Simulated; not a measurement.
# Lu2Si2In, a composed functional: a self-consistent calculation at fixed positions

Program: an electronic-structure code (development build), plane waves with its own PAW datasets. The cell is a known structure type with other elements put in, then strained and with its atoms displaced. It was generated, and needn't be a real material.

## Input

Lengths are in Å, energies in eV and positions fractional. Keys for the starting density, mixing and convergence are left out.

```yaml
crystal:
  lattice:
    - [-0.010974, -0.019176, 4.25691]
    - [4.467757, -3.019646, 2.130482]
    - [4.469279, 3.005597, -2.153565]
  atoms:
    - { symbol: Lu, position: [0.475605, 0.698544, 0.695562] }
    - { symbol: Lu, position: [0.483857, 0.301481, 0.266396] }
    - { symbol: Si, position: [0.805562, 0.692201, 0.306664] }
    - { symbol: Si, position: [0.199851, 0.286853, 0.715921] }
    - { symbol: In, position: [0.00418, 0.98341, 0.019251] }
kpoints:
  mp_grid: { grid: [5, 4, 4], shift: [0.0, 0.0, 0.5] }
magnetization:
  spin_polarized: false
scf:
  occupations: { method: fermi_dirac }
  lower_state_search: "off"
hamiltonian:
  pseudopotentials: { kind: paw }
  xc:
    exchange: { pbe: { weight: 1.0, kappa: 0.763, mu: 0.1793 } }
    correlation: pbe
basis:
  ecutwfc: 420
```

## Result

- Free energy: -36176.3069 eV per cell, -7235.2614 eV per atom (its zero depends on the PAW datasets)
- Energy extrapolated to zero smearing: -36176.2687 eV per cell
- Valence electrons: 71
- k-points at the start of the run: 40
- Spin: not polarised

Electrons near each atom are the smooth valence density's integral over a sphere (radii in Å: Lu 1.40, Si 1.40, In 1.40). The spheres may overlap, only waves up to 11 Å⁻¹ are summed, and the values aren't ionic charges.

| Atom | Electrons |
|---|---|
| Lu 1 | 22.79 |
| Lu 2 | 22.78 |
| Si 3 | 3.33 |
| Si 4 | 3.29 |
| In 5 | 11.54 |

Long-wave Fourier components of the smooth valence density, as its integral over the cell times exp(-iG·r), in electrons:

| h k l | d, Å | Re | Im |
|---|---|---|---|
| 0 1 0 | 4.992 | -4.72 | 0.98 |
| 0 0 1 | 4.978 | -0.46 | -2.27 |
| 0 1 1 | 4.468 | -20.5 | -4.40 |
| 1 0 -1 | 3.851 | 12.9 | 0.72 |
| 1 1 0 | 3.835 | 18.5 | 2.22 |
| 1 1 -1 | 3.488 | -27.7 | 1.51 |
| 1 0 0 | 3.458 | -27.1 | -4.95 |
| 0 1 -1 | 3.003 | 39.4 | -2.66 |
| 1 0 -2 | 2.753 | 36.6 | -1.79 |
| 1 2 0 | 2.746 | 32.3 | 4.52 |
| 1 -1 -1 | 2.743 | 35.6 | 0.15 |
| 1 1 1 | 2.727 | 33.6 | 6.32 |
| 0 2 1 | 2.672 | 30.4 | 3.47 |
| 0 1 2 | 2.665 | 27.7 | 4.33 |

This state isn't known to be the ground state.
